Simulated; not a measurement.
# B2N4Li6, a composed functional: a self-consistent calculation at fixed positions

Program: an electronic-structure code (development build), plane waves with its own PAW datasets. The cell is a slab in vacuum. It was generated, and needn't be a real material.

## Input

Lengths are in Å, energies in eV and positions fractional. Keys for the starting density, mixing and convergence are left out.

```yaml
crystal:
  lattice:
    - [4.820472, 0.0, 0.0]
    - [0.317067, -5.452361, 0.0]
    - [0.0, 0.0, 14.702577]
  atoms:
    - { symbol: B, position: [0.996883, 0.018315, 0.190291] }
    - { symbol: B, position: [0.508733, 0.491751, 0.028561] }
    - { symbol: "N", position: [0.31286, 0.526351, 0.29319] }
    - { symbol: "N", position: [0.811281, 0.018429, 0.260351] }
    - { symbol: "N", position: [0.704391, 0.524461, 0.102394] }
    - { symbol: "N", position: [0.215488, 0.014789, 0.122297] }
    - { symbol: Li, position: [0.538317, 0.797417, 0.194865] }
    - { symbol: Li, position: [0.517005, 0.267463, 0.195396] }
    - { symbol: Li, position: [0.003196, 0.764914, 0.040026] }
    - { symbol: Li, position: [0.975598, 0.246856, 0.040059] }
    - { symbol: Li, position: [0.023402, 0.49342, 0.188821] }
    - { symbol: Li, position: [0.49919, 0.98879, 0.030061] }
kpoints:
  mp_grid: { grid: [4, 4, 1], shift: [0.0, 0.5, 0.0] }
magnetization:
  spin_polarized: false
scf:
  occupations: { method: fermi_dirac, width: 0.0216 }
  lower_state_search: "off"
hamiltonian:
  pseudopotentials: { kind: paw }
  xc: { exchange: rpw86, correlation: none }
basis:
  ecutwfc: 420
```

## Result

- Free energy: -3061.4986 eV per cell, -255.1249 eV per atom (its zero depends on the PAW datasets)
- Energy extrapolated to zero smearing: -3061.4768 eV per cell
- Valence electrons: 44
- k-points at the start of the run: 8
- Spin: not polarised

Electrons near each atom are the smooth valence density's integral over a sphere (radii in Å: B 1.15, N 1.02, Li 1.40). The spheres may overlap, only waves up to 11 Å⁻¹ are summed, and the values aren't ionic charges.

| Atom | Electrons |
|---|---|
| B 1 | 3.99 |
| B 2 | 2.95 |
| N 3 | 4.25 |
| N 4 | 4.86 |
| N 5 | 4.93 |
| N 6 | 4.98 |
| Li 7 | 3.02 |
| Li 8 | 2.96 |
| Li 9 | 2.78 |
| Li 10 | 2.90 |
| Li 11 | 2.94 |
| Li 12 | 2.83 |

Long-wave Fourier components of the smooth valence density, as its integral over the cell times exp(-iG·r), in electrons:

| h k l | d, Å | Re | Im |
|---|---|---|---|
| 0 0 1 | 14.703 | 20.9 | -29.5 |
| 0 0 2 | 7.351 | -5.66 | -17.5 |
| 0 1 0 | 5.452 | 0.71 | 0.04 |
| 0 1 1 | 5.112 | 0.75 | -1.32 |
| 0 1 -1 | 5.112 | 0.93 | 1.16 |
| 0 0 3 | 4.901 | -1.33 | -1.72 |
| 1 0 0 | 4.812 | -0.50 | 0.74 |
| 1 0 1 | 4.574 | 0.43 | 1.30 |
| 1 0 -1 | 4.574 | -0.32 | 1.47 |
| 0 1 2 | 4.379 | -2.00 | -1.88 |
| 0 1 -2 | 4.379 | -1.38 | 2.65 |
| 1 0 2 | 4.026 | 1.38 | -1.03 |
| 1 0 -2 | 4.026 | -1.76 | 1.14 |
| 1 1 0 | 3.717 | 4.39 | -1.02 |

This state isn't known to be the ground state.
